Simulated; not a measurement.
# B3C2Y2, a composed functional: a self-consistent calculation at fixed positions

Program: an electronic-structure code (development build), plane waves with its own PAW datasets. The cell is strained, with displaced atoms. It was generated, and needn't be a real material.

## Input

Lengths are in Å, energies in eV and positions fractional. Keys for the starting density, mixing and convergence are left out.

```yaml
crystal:
  lattice:
    - [3.399436, -0.007226, 0.049523]
    - [1.714324, -6.921573, -0.004882]
    - [-0.05281, -0.015639, -3.725173]
  atoms:
    - { symbol: B, position: [0.988511, 0.986281, 0.000832] }
    - { symbol: C, position: [0.147807, 0.769352, 0.03163] }
    - { symbol: C, position: [0.931026, 0.192474, 0.00151] }
    - { symbol: B, position: [0.210209, 0.585666, 0.976706] }
    - { symbol: B, position: [0.8039, 0.429296, 0.992659] }
    - { symbol: "Y", position: [0.356769, 0.274055, 0.489441] }
    - { symbol: "Y", position: [0.607991, 0.738548, 0.566904] }
kpoints:
  mp_grid: { grid: [4, 2, 3], shift: [0, 0, 0] }
magnetization:
  spin_polarized: false
scf:
  occupations: { method: fermi_dirac, width: 0.0261 }
hamiltonian:
  pseudopotentials: { kind: paw }
  xc: { preset: r2scan0, exx: 0.354 }
basis:
  ecutwfc: 500
```

## Result

The hybrid ran on the mesh above. Its free energy and density were then corrected to a 6×3×5 mesh, by adding the change that an r2SCAN run showed between the two meshes.

- Free energy: -8692.9288 eV per cell, -1241.8470 eV per atom (its zero depends on the PAW datasets)
- Valence electrons: 39
- k-points at the start of the run: 14
- Spin: not polarised

Electrons near each atom are the smooth valence density's integral over a sphere (radii in Å: B 1.15, C 1.06, Y 1.40). The spheres may overlap, only waves up to 11 Å⁻¹ are summed, and the values aren't ionic charges.

| Atom | Electrons |
|---|---|
| B 1 | 3.53 |
| C 2 | 4.56 |
| C 3 | 4.18 |
| B 4 | 3.75 |
| B 5 | 3.00 |
| Y 6 | 8.93 |
| Y 7 | 9.04 |

Long-wave Fourier components of the smooth valence density, as its integral over the cell times exp(-iG·r), in electrons:

| h k l | d, Å | Re | Im |
|---|---|---|---|
| 0 1 0 | 6.918 | -2.43 | 0.72 |
| 0 0 1 | 3.724 | -1.21 | 2.02 |
| 0 2 0 | 3.459 | -13.1 | -0.20 |
| 1 1 0 | 3.304 | -0.83 | -0.88 |
| 1 0 0 | 3.297 | -1.62 | -1.90 |
| 0 1 1 | 3.291 | -0.96 | 0.37 |
| 0 1 -1 | 3.267 | 3.73 | 1.33 |
| 1 2 0 | 2.742 | 5.84 | 0.79 |
| 1 -1 0 | 2.730 | 5.01 | 1.73 |
| 0 2 1 | 2.545 | 7.05 | -2.50 |
| 0 2 -1 | 2.523 | 5.85 | -0.66 |
| 1 0 -1 | 2.506 | 11.4 | 1.40 |
| 1 1 -1 | 2.504 | 7.66 | 0.94 |
| 1 1 1 | 2.440 | 10.5 | -1.14 |

This state isn't known to be the ground state.
